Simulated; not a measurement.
# Zn5Pr3Ge5, r2SCAN: a self-consistent calculation at fixed positions

Program: an electronic-structure code (development build), plane waves with its own PAW datasets. The system is an isolated atom, molecule or cluster in a periodic box.

## Input

Lengths are in Å, energies in eV and positions fractional. Keys for the starting density, mixing and convergence are left out.

```yaml
crystal:
  lattice:
    - [13.971373, 0.0, 0.0]
    - [0.0, 16.240883, 0.0]
    - [0.0, 0.0, 12.87849]
  atoms:
    - { symbol: Zn, position: [0.457099595, 0.445527796, 0.549332028] }
    - { symbol: Zn, position: [0.365973903, 0.348952599, 0.664115869] }
    - { symbol: Zn, position: [0.306232627, 0.494891647, 0.63826745] }
    - { symbol: Pr, position: [0.531538966, 0.604395782, 0.403799996] }
    - { symbol: Ge, position: [0.6164994, 0.502877581, 0.600861917] }
    - { symbol: Ge, position: [0.454553675, 0.424142035, 0.350315078] }
    - { symbol: Pr, position: [0.641194746, 0.350325599, 0.457425171] }
    - { symbol: Ge, position: [0.320454819, 0.655341887, 0.332219865] }
    - { symbol: Zn, position: [0.404071259, 0.293256607, 0.458734974] }
    - { symbol: Pr, position: [0.693767373, 0.687314207, 0.654737708] }
    - { symbol: Ge, position: [0.483129261, 0.736560492, 0.585380651] }
    - { symbol: Zn, position: [0.470641666, 0.593292618, 0.665953464] }
    - { symbol: Ge, position: [0.692808819, 0.263439508, 0.667780135] }
kpoints:
  mp_grid: { grid: [1, 1, 1], shift: [0.0, 0.0, 0.0] }
magnetization:
  spin_polarized: false
scf:
  occupations: { method: fermi_dirac, width: 0.0148 }
hamiltonian:
  pseudopotentials: { kind: paw }
  xc: r2scan
basis:
  ecutwfc: 500
```

## Result

- Free energy: -58966.9120 eV per cell, -4535.9163 eV per atom (its zero depends on the PAW datasets)
- Energy extrapolated to zero smearing: -58966.8799 eV per cell
- Valence electrons: 169
- k-points at the start of the run: 1
- Spin: not polarised

Electrons near each atom are the smooth valence density's integral over a sphere (radii in Å: Zn 1.40, Pr 1.40, Ge 1.40). The spheres may overlap, only waves up to 11 Å⁻¹ are summed, and the values aren't ionic charges.

| Atom | Electrons |
|---|---|
| Zn 1 | 11.35 |
| Zn 2 | 11.01 |
| Zn 3 | 10.99 |
| Pr 4 | 10.34 |
| Ge 5 | 12.83 |
| Ge 6 | 12.74 |
| Pr 7 | 10.38 |
| Ge 8 | 12.40 |
| Zn 9 | 10.95 |
| Pr 10 | 10.37 |
| Ge 11 | 12.65 |
| Zn 12 | 11.08 |
| Ge 13 | 12.43 |

Long-wave Fourier components of the smooth valence density, as its integral over the cell times exp(-iG·r), in electrons:

| h k l | d, Å | Re | Im |
|---|---|---|---|
| 0 1 0 | 16.241 | -101 | -4.56 |
| 1 0 0 | 13.971 | -117 | -4.49 |
| 0 0 1 | 12.879 | -115 | 33.8 |
| 1 1 0 | 10.591 | 77.5 | 11.5 |
| 1 -1 0 | 10.591 | 67.9 | 10.6 |
| 0 1 1 | 10.091 | 72.6 | -9.09 |
| 0 1 -1 | 10.091 | 65.9 | 21.6 |
| 1 0 1 | 9.469 | 65.2 | -15.8 |
| 1 0 -1 | 9.469 | 101 | 17.9 |
| 1 1 1 | 8.180 | -45.1 | -6.84 |
| 1 1 -1 | 8.180 | -59.2 | -4.57 |
| 1 -1 1 | 8.180 | -53.8 | 14.3 |
| 1 -1 -1 | 8.180 | -46.1 | -17.2 |
| 0 2 0 | 8.120 | -7.06 | 4.01 |

This state isn't known to be the ground state.
